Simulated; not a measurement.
# Cs4Sn2As4, r2SCAN with spin-orbit coupling: a self-consistent calculation at fixed positions

Program: an electronic-structure code (development build), plane waves with its own PAW datasets. The cell is a known structure type with other elements put in, then strained and with its atoms displaced. It was generated, and needn't be a real material.

## Input

Lengths are in Å, energies in eV and positions fractional. Keys for the starting density, mixing and convergence are left out.

```yaml
crystal:
  lattice:
    - [-0.031996, 0.01042, 6.77684]
    - [6.918773, -3.610047, 3.350622]
    - [6.985966, 3.676031, -3.415029]
  atoms:
    - { symbol: Cs, position: [0.327683, 0.036344, 0.690694] }
    - { symbol: Cs, position: [0.656159, 0.022206, 0.289027] }
    - { symbol: Cs, position: [0.141975, 0.690903, 0.999043] }
    - { symbol: Cs, position: [0.860605, 0.289433, 0.007788] }
    - { symbol: Sn, position: [0.281304, 0.487383, 0.506752] }
    - { symbol: Sn, position: [0.76817, 0.52091, 0.479051] }
    - { symbol: As, position: [0.291307, 0.798255, 0.394184] }
    - { symbol: As, position: [0.685958, 0.200978, 0.623504] }
    - { symbol: As, position: [0.170712, 0.427215, 0.778075] }
    - { symbol: As, position: [0.797893, 0.591158, 0.226587] }
kpoints:
  mp_grid: { grid: [4, 3, 3], shift: [0.5, 0.0, 0.0] }
magnetization:
  noncollinear: true
  spin_orbit: true
scf:
  occupations: { method: gaussian, width: 0.0712 }
hamiltonian:
  pseudopotentials: { kind: paw_fr }
  xc: r2scan
basis:
  ecutwfc: 500
```

## Result

- Free energy: -54198.5491 eV per cell, -5419.8549 eV per atom (its zero depends on the PAW datasets)
- Energy extrapolated to zero smearing: -54198.5491 eV per cell
- Valence electrons: 124
- k-points at the start of the run: 18
- Spin: spinor wavefunctions, with every site's spin moment under 0.01 μB

Electrons near each atom are the smooth valence density's integral over a sphere (radii in Å: Cs 1.40, Sn 1.40, As 1.40). The spheres may overlap, only waves up to 11 Å⁻¹ are summed, and the values aren't ionic charges.

| Atom | Electrons |
|---|---|
| Cs 1 | 6.72 |
| Cs 2 | 6.70 |
| Cs 3 | 6.71 |
| Cs 4 | 6.71 |
| Sn 5 | 12.47 |
| Sn 6 | 12.60 |
| As 7 | 14.13 |
| As 8 | 14.25 |
| As 9 | 14.23 |
| As 10 | 14.46 |

Long-wave Fourier components of the smooth valence density, as its integral over the cell times exp(-iG·r), in electrons:

| h k l | d, Å | Re | Im |
|---|---|---|---|
| 0 1 1 | 6.952 | 37.2 | -0.60 |
| 0 0 1 | 6.486 | -30.9 | -0.48 |
| 0 1 0 | 6.435 | -30.4 | -0.71 |
| 1 0 -1 | 6.114 | -1.13 | 0.84 |
| 1 1 0 | 6.069 | -1.23 | 2.36 |
| 1 0 0 | 4.973 | 2.13 | 0.18 |
| 1 1 -1 | 4.958 | 9.47 | 1.16 |
| 1 0 -2 | 4.062 | -22.1 | -7.41 |
| 1 -1 -1 | 4.045 | 24.6 | 5.81 |
| 1 1 1 | 4.044 | -27.8 | -1.39 |
| 1 2 0 | 4.011 | 32.0 | 1.12 |
| 0 1 2 | 3.929 | -28.4 | -0.63 |
| 0 2 1 | 3.895 | -22.7 | 1.11 |
| 1 -1 -2 | 3.842 | 1.33 | 1.61 |

This state isn't known to be the ground state.
